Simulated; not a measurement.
# CoSb2O6, PBE +U: a self-consistent calculation at fixed positions

Program: an electronic-structure code (development build), plane waves with its own PAW datasets. The cell is a known structure type with other elements put in, at an estimated volume. It was generated, and needn't be a real material.

## Input

Lengths are in Å, energies in eV and positions fractional. Keys for the starting density, mixing and convergence are left out.

```yaml
crystal:
  lattice:
    - [5.129453, 0.0, 0.0]
    - [-2.564722, 4.442234, 0.0]
    - [0.0, 0.0, 4.593768]
  atoms:
    - { symbol: Co, position: [0.0, 0.0, 0.0] }
    - { symbol: Sb, position: [0.33333, 0.66667, 0.5] }
    - { symbol: Sb, position: [0.66667, 0.33333, 0.5] }
    - { symbol: O, position: [0.3565, 0.0, 0.2677] }
    - { symbol: O, position: [0.0, 0.3565, 0.2677] }
    - { symbol: O, position: [0.6435, 0.6435, 0.2677] }
    - { symbol: O, position: [0.0, 0.6435, 0.7323] }
    - { symbol: O, position: [0.6435, 0.0, 0.7323] }
    - { symbol: O, position: [0.3565, 0.3565, 0.7323] }
kpoints:
  mp_grid: { grid: [4, 4, 4], shift: [0.0, 0.0, 0.0] }
magnetization:
  spin_polarized: true
scf:
  occupations: { method: fermi_dirac }
hamiltonian:
  pseudopotentials: { kind: paw }
  xc: pbe
  hubbard:
    projectors: all-electron-ortho-atomic
    sites: [{ species: Co, l: d, u: 7.32, j: 0.72 }]
    double_counting: amf
basis:
  ecutwfc: 420
```

## Result

- Free energy: -21499.8907 eV per cell, -2388.8767 eV per atom (its zero depends on the PAW datasets)
- Energy extrapolated to zero smearing: -21499.8907 eV per cell
- Valence electrons: 83
- k-points at the start of the run: 36 (the crystal's symmetry wasn't imposed)
- Spin: collinear
- Total spin moment of the cell: about 1.0 μB

Electrons near each atom are the smooth valence density's integral over a sphere (radii in Å: Co 1.39, Sb 1.40, O 0.95). The spheres may overlap, only waves up to 11 Å⁻¹ are summed, and the values aren't ionic charges. The spin moments are the program's own, from other spheres that don't overlap.

| Atom | Electrons | Spin moment, μB |
|---|---|---|
| Co 1 | 15.86 | 0.90 |
| Sb 2 | 14.19 | 0.00 |
| Sb 3 | 14.19 | 0.00 |
| O 4 | 5.80 | 0.01 |
| O 5 | 5.80 | 0.01 |
| O 6 | 5.80 | 0.01 |
| O 7 | 5.80 | 0.01 |
| O 8 | 5.80 | 0.01 |
| O 9 | 5.80 | 0.01 |

Eigenvalues of the Hubbard occupation matrices (spin up; spin down):

- Co 1 3d: 0.02 0.99 1.00 1.00 1.00; 0.06 0.06 1.00 1.00 1.00

Long-wave Fourier components of the smooth valence density, as its integral over the cell times exp(-iG·r), in electrons:

| h k l | d, Å | Re | Im |
|---|---|---|---|
| 0 0 1 | 4.594 | -11.7 | 0.00 |
| 1 0 0 | 4.442 | 0.63 | 0.00 |
| 1 -1 0 | 4.442 | 0.63 | 0.00 |
| 0 1 0 | 4.442 | 0.62 | 0.00 |
| 1 0 1 | 3.193 | 22.0 | 0.00 |
| 1 0 -1 | 3.193 | 22.0 | 0.00 |
| 1 -1 1 | 3.193 | 22.0 | 0.00 |
| 1 -1 -1 | 3.193 | 22.0 | 0.00 |
| 0 1 1 | 3.193 | 22.0 | 0.00 |
| 0 1 -1 | 3.193 | 22.0 | 0.00 |
| 2 -1 0 | 2.565 | 14.8 | 0.00 |
| 1 1 0 | 2.565 | 14.8 | 0.00 |
| 1 -2 0 | 2.565 | 14.8 | 0.00 |
| 0 0 2 | 2.297 | 3.70 | 0.00 |

This state isn't known to be the ground state.
